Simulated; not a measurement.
# Ru3Hf, a composed functional: a self-consistent calculation at fixed positions

Program: an electronic-structure code (development build), plane waves with its own PAW datasets. The cell is a known structure type with other elements put in, then strained and with its atoms displaced. It was generated, and needn't be a real material.

## Input

Lengths are in Å, energies in eV and positions fractional. Keys for the starting density, mixing and convergence are left out.

```yaml
crystal:
  lattice:
    - [3.918256, -0.017635, -0.024654]
    - [-0.017635, 3.863198, 0.018204]
    - [-0.024654, 0.018204, 3.981615]
  atoms:
    - { symbol: Ru, position: [0.994414, 0.496844, 0.491156] }
    - { symbol: Ru, position: [0.490176, 0.977704, 0.508717] }
    - { symbol: Ru, position: [0.539688, 0.496651, 0.009053] }
    - { symbol: Hf, position: [0.997365, 0.966708, 0.973172] }
kpoints:
  mp_grid: { grid: [5, 5, 5], shift: [0.0, 0.5, 0.0] }
magnetization:
  spin_polarized: false
scf:
  occupations: { method: fermi_dirac }
  lower_state_search: "off"
hamiltonian:
  pseudopotentials: { kind: paw }
  xc:
    exchange: { pbe: { weight: 1.0, kappa: 0.865, mu: 0.1906 } }
    correlation: lyp
basis:
  ecutwfc: 420
```

## Result

- Free energy: -33238.9436 eV per cell, -8309.7359 eV per atom (its zero depends on the PAW datasets)
- Energy extrapolated to zero smearing: -33238.8643 eV per cell
- Valence electrons: 74
- k-points at the start of the run: 63
- Spin: not polarised

Electrons near each atom are the smooth valence density's integral over a sphere (radii in Å: Ru 1.40, Hf 1.40). The spheres may overlap, only waves up to 11 Å⁻¹ are summed, and the values aren't ionic charges.

| Atom | Electrons |
|---|---|
| Ru 1 | 15.40 |
| Ru 2 | 15.37 |
| Ru 3 | 15.42 |
| Hf 4 | 24.43 |

Long-wave Fourier components of the smooth valence density, as its integral over the cell times exp(-iG·r), in electrons:

| h k l | d, Å | Re | Im |
|---|---|---|---|
| 0 0 1 | 3.981 | 8.19 | 2.75 |
| 1 0 0 | 3.918 | 8.80 | 2.95 |
| 0 1 0 | 3.863 | 7.85 | 5.35 |
| 1 0 -1 | 2.810 | 7.46 | 0.48 |
| 0 1 1 | 2.785 | 6.37 | 6.37 |
| 1 0 1 | 2.775 | 7.68 | 5.03 |
| 1 -1 0 | 2.763 | 6.91 | -5.00 |
| 0 1 -1 | 2.760 | 7.67 | -2.09 |
| 1 1 0 | 2.739 | 7.02 | -0.61 |
| 1 -1 -1 | 2.287 | 34.2 | -6.90 |
| 1 1 -1 | 2.259 | 34.3 | 1.35 |
| 1 1 1 | 2.254 | 33.1 | 5.11 |
| 1 -1 1 | 2.254 | 34.2 | -3.00 |
| 0 0 2 | 1.991 | 28.4 | 3.32 |

This state isn't known to be the ground state.
